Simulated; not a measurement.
# Mn2Cr4O8, PBE +U: a self-consistent calculation at fixed positions

Program: an electronic-structure code (development build), plane waves with its own PAW datasets. The cell is a known structure type with other elements put in, then strained and with its atoms displaced. It was generated, and needn't be a real material.

## Input

Lengths are in Å, energies in eV and positions fractional. Keys for the starting density, mixing and convergence are left out.

```yaml
crystal:
  lattice:
    - [-0.002527, 4.096186, 4.099175]
    - [4.088251, 0.005145, 4.091503]
    - [4.088945, 4.089208, 0.004451]
  atoms:
    - { symbol: Mn, position: [0.148334, 0.108694, 0.121527] }
    - { symbol: Mn, position: [0.865279, 0.876806, 0.877055] }
    - { symbol: Cr, position: [0.458717, 0.523518, 0.478091] }
    - { symbol: Cr, position: [0.990096, 0.497051, 0.499351] }
    - { symbol: Cr, position: [0.509406, 0.474537, 0.010267] }
    - { symbol: Cr, position: [0.496975, 0.990353, 0.506405] }
    - { symbol: O, position: [0.262688, 0.249896, 0.269827] }
    - { symbol: O, position: [0.252553, 0.724174, 0.762555] }
    - { symbol: O, position: [0.232653, 0.281038, 0.703475] }
    - { symbol: O, position: [0.720614, 0.307612, 0.733166] }
    - { symbol: O, position: [0.719297, 0.236839, 0.262823] }
    - { symbol: O, position: [0.722906, 0.742746, 0.737557] }
    - { symbol: O, position: [0.277473, 0.728989, 0.272647] }
    - { symbol: O, position: [0.786105, 0.722031, 0.321386] }
kpoints:
  mp_grid: { grid: [4, 4, 4], shift: [0.5, 0.5, 0.5] }
magnetization:
  spin_polarized: true
scf:
  occupations: { method: fermi_dirac }
hamiltonian:
  pseudopotentials: { kind: paw }
  xc: pbe
  hubbard:
    projectors: all-electron-ortho-atomic
    sites: [{ species: Mn, l: d, u: 5.53, j: 0.58 }]
basis:
  ecutwfc: 420
```

## Result

- Free energy: -25846.5143 eV per cell, -1846.1796 eV per atom (its zero depends on the PAW datasets)
- Energy extrapolated to zero smearing: -25846.5082 eV per cell
- Valence electrons: 134
- k-points at the start of the run: 32
- Spin: collinear
- Total spin moment of the cell: about 0.0 μB

Electrons near each atom are the smooth valence density's integral over a sphere (radii in Å: Mn 1.40, Cr 1.40, O 0.95). The spheres may overlap, only waves up to 11 Å⁻¹ are summed, and the values aren't ionic charges. The spin moments are the program's own, from other spheres that don't overlap.

| Atom | Electrons | Spin moment, μB |
|---|---|---|
| Mn 1 | 15.03 | -3.63 |
| Mn 2 | 14.73 | 3.73 |
| Cr 3 | 15.09 | 1.79 |
| Cr 4 | 15.74 | 1.73 |
| Cr 5 | 14.51 | -2.09 |
| Cr 6 | 14.59 | -2.11 |
| O 7 | 5.87 | -0.04 |
| O 8 | 5.80 | 0.01 |
| O 9 | 5.87 | 0.03 |
| O 10 | 5.83 | -0.01 |
| O 11 | 5.81 | -0.03 |
| O 12 | 5.84 | -0.01 |
| O 13 | 6.05 | 0.05 |
| O 14 | 6.00 | 0.02 |

Long-wave Fourier components of the smooth valence density, as the integral over the cell of the density times exp(-iG·r), in electrons:

| h k l | d, Å | Re | Im |
|---|---|---|---|
| 1 0 0 | 4.731 | -9.52 | -2.75 |
| 1 1 1 | 4.727 | 11.6 | -1.37 |
| 0 0 1 | 4.720 | -11.3 | -1.40 |
| 0 1 0 | 4.719 | -9.45 | 1.41 |
| 1 1 0 | 4.093 | -1.33 | 1.63 |
| 1 0 1 | 4.090 | -3.63 | 3.46 |
| 0 1 1 | 4.090 | 1.49 | -3.76 |
| 2 1 1 | 2.897 | -20.6 | 11.5 |
| 1 0 -1 | 2.894 | 20.3 | -0.70 |
| 1 -1 0 | 2.893 | 19.2 | -1.03 |
| 1 2 1 | 2.892 | -20.2 | -4.30 |
| 1 1 2 | 2.891 | -23.4 | 1.66 |
| 0 1 -1 | 2.889 | 21.8 | -2.09 |
| 2 1 0 | 2.470 | -31.6 | -2.97 |

This state isn't known to be the ground state.
